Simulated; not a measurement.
# Gd4O4S, PBE: a self-consistent calculation at fixed positions

Program: an electronic-structure code (development build), plane waves with its own PAW datasets. The cell is a crystal's, with a point defect. It was generated, and needn't be a real material.

## Input

Lengths are in Å, energies in eV and positions fractional. Keys for the starting density, mixing and convergence are left out.

```yaml
crystal:
  lattice:
    - [5.864148, 3.452879, 0.022378]
    - [-1.89716, 3.35319, 0.059823]
    - [-0.032388, 0.1008, 6.506644]
  atoms:
    - { symbol: Gd, position: [0.16818, 0.501545, 0.281654] }
    - { symbol: Gd, position: [0.670504, 0.008258, 0.272139] }
    - { symbol: Gd, position: [0.335642, 0.011109, 0.727669] }
    - { symbol: Gd, position: [0.83749, 0.492057, 0.724026] }
    - { symbol: O, position: [0.165257, 0.505245, 0.63864] }
    - { symbol: O, position: [0.659859, 0.001134, 0.643909] }
    - { symbol: O, position: [0.342316, 0.989874, 0.360597] }
    - { symbol: O, position: [0.834669, 0.515559, 0.35976] }
    - { symbol: S, position: [0.511862, 0.520639, 0.98815] }
kpoints:
  mp_grid: { grid: [3, 5, 3], shift: [0.5, 0.0, 0.0] }
magnetization:
  spin_polarized: false
scf:
  occupations: { method: fermi_dirac }
  lower_state_search: "off"
hamiltonian:
  pseudopotentials: { kind: paw }
  xc: pbe
basis:
  ecutwfc: 420
```

## Result

- Free energy: -40488.6244 eV per cell, -4498.7360 eV per atom (its zero depends on the PAW datasets)
- Energy extrapolated to zero smearing: -40487.0325 eV per cell
- Valence electrons: 102
- k-points at the start of the run: 23
- Spin: not polarised

Electrons near each atom are the smooth valence density's integral over a sphere (radii in Å: Gd 1.40, O 0.95, S 1.32). The spheres may overlap, only waves up to 11 Å⁻¹ are summed, and the values aren't ionic charges.

| Atom | Electrons |
|---|---|
| Gd 1 | 15.91 |
| Gd 2 | 15.91 |
| Gd 3 | 15.93 |
| Gd 4 | 15.91 |
| O 5 | 5.67 |
| O 6 | 5.66 |
| O 7 | 5.66 |
| O 8 | 5.67 |
| S 9 | 5.44 |

Long-wave Fourier components of the smooth valence density, as its integral over the cell times exp(-iG·r), in electrons:

| h k l | d, Å | Re | Im |
|---|---|---|---|
| 1 0 0 | 6.804 | -5.34 | 0.46 |
| 0 0 1 | 6.504 | -19.4 | 0.55 |
| 1 0 1 | 4.716 | -4.51 | 0.54 |
| 1 0 -1 | 4.687 | -5.33 | 1.24 |
| 0 1 0 | 3.851 | -3.79 | -0.58 |
| 2 0 0 | 3.402 | -28.7 | 0.42 |
| 1 1 0 | 3.376 | -29.8 | 0.48 |
| 0 1 1 | 3.360 | -0.78 | -0.11 |
| 1 -1 0 | 3.327 | -30.4 | 0.05 |
| 0 1 -1 | 3.269 | -3.37 | 0.28 |
| 0 0 2 | 3.252 | -43.4 | 1.22 |
| 1 1 1 | 3.035 | 36.7 | -2.08 |
| 2 0 1 | 3.022 | -12.3 | 1.11 |
| 2 0 -1 | 3.007 | 34.8 | -1.71 |

This state isn't known to be the ground state.
